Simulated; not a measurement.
# O10La2Ba2Co4, PBE +U: a self-consistent calculation at fixed positions

Program: an electronic-structure code (development build), plane waves with its own PAW datasets. The cell is a known structure type with other elements put in, at an estimated volume. It was generated, and needn't be a real material.

## Input

Lengths are in Å, energies in eV and positions fractional. Keys for the starting density, mixing and convergence are left out.

```yaml
crystal:
  lattice:
    - [4.04598783, 0.0, 0.0]
    - [0.0, 4.01482852, 0.0]
    - [0.0, 0.0, 15.38921446]
  atoms:
    - { symbol: O, position: [0.0, 0.0, 0.25] }
    - { symbol: O, position: [0.0, 0.0, 0.75] }
    - { symbol: O, position: [0.5, 0.0, 0.09855] }
    - { symbol: O, position: [0.5, 0.0, 0.59855] }
    - { symbol: O, position: [0.5, 0.0, 0.40145] }
    - { symbol: O, position: [0.5, 0.0, 0.90145] }
    - { symbol: O, position: [0.0, 0.5, 0.0991] }
    - { symbol: O, position: [0.0, 0.5, 0.5991] }
    - { symbol: O, position: [0.0, 0.5, 0.4009] }
    - { symbol: O, position: [0.0, 0.5, 0.9009] }
    - { symbol: La, position: [0.5, 0.5, 0.0] }
    - { symbol: La, position: [0.5, 0.5, 0.5] }
    - { symbol: Ba, position: [0.5, 0.5, 0.25] }
    - { symbol: Ba, position: [0.5, 0.5, 0.75] }
    - { symbol: Co, position: [0.0, 0.0, 0.1228], spin: 3.0 }
    - { symbol: Co, position: [0.0, 0.0, 0.6228], spin: 3.0 }
    - { symbol: Co, position: [0.0, 0.0, 0.3772], spin: -3.0 }
    - { symbol: Co, position: [0.0, 0.0, 0.8772], spin: -3.0 }
kpoints:
  mp_grid: { grid: [5, 5, 2], shift: [0.0, 0.5, 0.5] }
magnetization:
  spin_polarized: true
scf:
  occupations: { method: fermi_dirac }
hamiltonian:
  pseudopotentials: { kind: paw }
  xc: pbe
  hubbard:
    projectors: all-electron-ortho-atomic
    sites: [{ species: Co, l: d, u_eff: 4.8 }]
basis:
  ecutwfc: 420
```

## Result

- Free energy: -50582.3437 eV per cell, -2810.1302 eV per atom (its zero depends on the PAW datasets)
- Energy extrapolated to zero smearing: -50582.2752 eV per cell
- Valence electrons: 170
- k-points at the start of the run: 25 (the crystal's symmetry wasn't imposed)
- Spin: collinear
- Total spin moment of the cell: about 0.0 μB

Electrons near each atom are the smooth valence density's integral over a sphere (radii in Å: O 0.95, La 1.40, Ba 1.40, Co 1.39). The spheres may overlap, only waves up to 11 Å⁻¹ are summed, and the values aren't ionic charges. The spin moments are the program's own, from other spheres that don't overlap.

| Atom | Electrons | Spin moment, μB |
|---|---|---|
| O 1 | 5.68 | 0.00 |
| O 2 | 5.68 | 0.00 |
| O 3 | 5.65 | -0.06 |
| O 4 | 5.65 | -0.06 |
| O 5 | 5.65 | 0.06 |
| O 6 | 5.65 | 0.06 |
| O 7 | 5.65 | -0.05 |
| O 8 | 5.65 | -0.05 |
| O 9 | 5.65 | 0.05 |
| O 10 | 5.65 | 0.05 |
| La 11 | 8.23 | 0.00 |
| La 12 | 8.23 | 0.00 |
| Ba 13 | 7.34 | 0.00 |
| Ba 14 | 7.34 | 0.00 |
| Co 15 | 16.66 | 2.31 |
| Co 16 | 16.66 | 2.31 |
| Co 17 | 16.66 | -2.31 |
| Co 18 | 16.66 | -2.31 |

Long-wave Fourier components of the smooth valence density, as its integral over the cell times exp(-iG·r), in electrons:

| h k l | d, Å | Re | Im |
|---|---|---|---|
| 0 0 2 | 7.695 | 6.92 | 0.00 |
| 1 0 0 | 4.046 | 43.6 | 0.00 |
| 0 1 0 | 4.015 | 43.6 | 0.00 |
| 0 0 4 | 3.847 | -55.7 | 0.00 |
| 1 0 2 | 3.581 | -10.3 | 0.00 |
| 1 0 -2 | 3.581 | -10.3 | 0.00 |
| 0 1 2 | 3.559 | -9.97 | 0.00 |
| 0 1 -2 | 3.559 | -9.97 | 0.00 |
| 1 1 0 | 2.850 | 35.6 | 0.00 |
| 1 -1 0 | 2.850 | 35.6 | 0.00 |
| 1 1 1 | 2.802 | 0.00 | -0.09 |
| 1 1 -1 | 2.802 | 0.00 | 0.09 |
| 1 -1 1 | 2.802 | 0.00 | 0.09 |
| 1 -1 -1 | 2.802 | 0.00 | -0.09 |

This state isn't known to be the ground state.
